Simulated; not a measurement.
# K2VN5, a composed functional: a self-consistent calculation at fixed positions

Program: an electronic-structure code (development build), plane waves with its own PAW datasets. The cell is a known structure type with other elements put in, at an estimated volume. It was generated, and needn't be a real material.

## Input

Lengths are in Å, energies in eV and positions fractional. Keys for the starting density, mixing and convergence are left out.

```yaml
crystal:
  lattice:
    - [5.6589, 0.0, 0.0]
    - [0.0, 5.6589, 0.0]
    - [0.0, 0.0, 3.509182]
  atoms:
    - { symbol: K, position: [0.0, 0.5, 0.5] }
    - { symbol: K, position: [0.5, 0.0, 0.5] }
    - { symbol: V, position: [0.0, 0.0, 0.0] }
    - { symbol: "N", position: [0.0, 0.0, 0.5] }
    - { symbol: "N", position: [0.219, 0.219, 0.0] }
    - { symbol: "N", position: [0.781, 0.219, 0.0] }
    - { symbol: "N", position: [0.781, 0.781, 0.0] }
    - { symbol: "N", position: [0.219, 0.781, 0.0] }
kpoints:
  mp_grid: { grid: [2, 2, 4], shift: [0, 0, 0] }
magnetization:
  spin_polarized: false
scf:
  occupations: { method: fermi_dirac }
hamiltonian:
  pseudopotentials: { kind: paw }
  xc:
    exchange: hjs_pbesol
    correlation: pbesol
    exx: { coeff: 0.205, omega: 0.207 }
basis:
  ecutwfc: 420
```

## Result

The hybrid ran on the mesh above. Its free energy and density were then corrected to a 3×3×5 mesh, by adding the change that a PBEsol run showed between the two meshes.

- Free energy: -7819.9906 eV per cell, -977.4988 eV per atom (its zero depends on the PAW datasets)
- Valence electrons: 56
- k-points at the start of the run: 9
- Spin: not polarised

Electrons near each atom are the smooth valence density's integral over a sphere (radii in Å: K 1.40, V 1.40, N 1.02). The spheres may overlap, only waves up to 11 Å⁻¹ are summed, and the values aren't ionic charges.

| Atom | Electrons |
|---|---|
| K 1 | 8.00 |
| K 2 | 8.00 |
| V 3 | 15.84 |
| N 4 | 4.86 |
| N 5 | 4.59 |
| N 6 | 4.59 |
| N 7 | 4.59 |
| N 8 | 4.59 |

Long-wave Fourier components of the smooth valence density, as its integral over the cell times exp(-iG·r), in electrons:

| h k l | d, Å | Re | Im |
|---|---|---|---|
| 0 1 0 | 5.659 | 19.1 | 0.00 |
| 1 0 0 | 5.659 | 19.1 | 0.00 |
| 1 1 0 | 4.001 | 1.84 | 0.00 |
| 1 -1 0 | 4.001 | 1.84 | 0.00 |
| 0 0 1 | 3.509 | 8.80 | 0.00 |
| 0 1 1 | 2.982 | 7.41 | 0.00 |
| 0 1 -1 | 2.982 | 7.41 | 0.00 |
| 1 0 1 | 2.982 | 7.41 | 0.00 |
| 1 0 -1 | 2.982 | 7.41 | 0.00 |
| 0 2 0 | 2.829 | 8.95 | 0.00 |
| 2 0 0 | 2.829 | 8.95 | 0.00 |
| 1 1 1 | 2.638 | 14.0 | 0.00 |
| 1 1 -1 | 2.638 | 14.0 | 0.00 |
| 1 -1 1 | 2.638 | 14.0 | 0.00 |

This state isn't known to be the ground state.
